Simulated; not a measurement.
# Se2Al3, r2SCAN: a self-consistent calculation at fixed positions

Program: an electronic-structure code (development build), plane waves with its own PAW datasets. The system is an isolated atom, molecule or cluster in a periodic box.

## Input

Lengths are in Å, energies in eV and positions fractional. Keys for the starting density, mixing and convergence are left out.

```yaml
crystal:
  lattice:
    - [14.067113, 0.0, 0.0]
    - [0.0, 15.904668, 0.0]
    - [0.0, 0.0, 14.315785]
  atoms:
    - { symbol: Se, position: [0.4764215, 0.568243464, 0.511070003] }
    - { symbol: Al, position: [0.42917691, 0.432903834, 0.455225444] }
    - { symbol: Al, position: [0.609909467, 0.552510653, 0.616685535] }
    - { symbol: Al, position: [0.517674604, 0.654978794, 0.383314465] }
    - { symbol: Se, position: [0.390090533, 0.345021206, 0.581422378] }
kpoints:
  mp_grid: { grid: [1, 1, 1], shift: [0.0, 0.0, 0.0] }
magnetization:
  spin_polarized: false
scf:
  occupations: { method: fermi_dirac }
  lower_state_search: "off"
hamiltonian:
  pseudopotentials: { kind: paw }
  xc: r2scan
basis:
  ecutwfc: 500
```

## Result

- Free energy: -12572.7858 eV per cell, -2514.5572 eV per atom (its zero depends on the PAW datasets)
- Energy extrapolated to zero smearing: -12572.7140 eV per cell
- Valence electrons: 41
- k-points at the start of the run: 1
- Spin: not polarised

Electrons near each atom are the smooth valence density's integral over a sphere (radii in Å: Se 1.40, Al 1.40). The spheres may overlap, only waves up to 11 Å⁻¹ are summed, and the values aren't ionic charges.

| Atom | Electrons |
|---|---|
| Se 1 | 15.24 |
| Al 2 | 1.92 |
| Al 3 | 1.67 |
| Al 4 | 1.72 |
| Se 5 | 14.87 |

Long-wave Fourier components of the smooth valence density, as its integral over the cell times exp(-iG·r), in electrons:

| h k l | d, Å | Re | Im |
|---|---|---|---|
| 0 1 0 | 15.905 | -29.9 | -4.84 |
| 0 0 1 | 14.316 | -36.1 | 8.16 |
| 1 0 0 | 14.067 | -34.9 | -11.7 |
| 0 1 1 | 10.640 | 33.2 | -1.43 |
| 0 1 -1 | 10.640 | 20.2 | 9.22 |
| 1 1 0 | 10.537 | 17.4 | 9.08 |
| 1 -1 0 | 10.537 | 34.5 | 5.09 |
| 1 0 1 | 10.034 | 34.9 | 4.78 |
| 1 0 -1 | 10.034 | 27.1 | 16.6 |
| 1 1 1 | 8.486 | -23.1 | -8.03 |
| 1 1 -1 | 8.486 | -9.58 | -8.02 |
| 1 -1 1 | 8.486 | -27.2 | 2.62 |
| 1 -1 -1 | 8.486 | -33.7 | -13.1 |
| 0 2 0 | 7.952 | 6.61 | 1.13 |

This state isn't known to be the ground state.
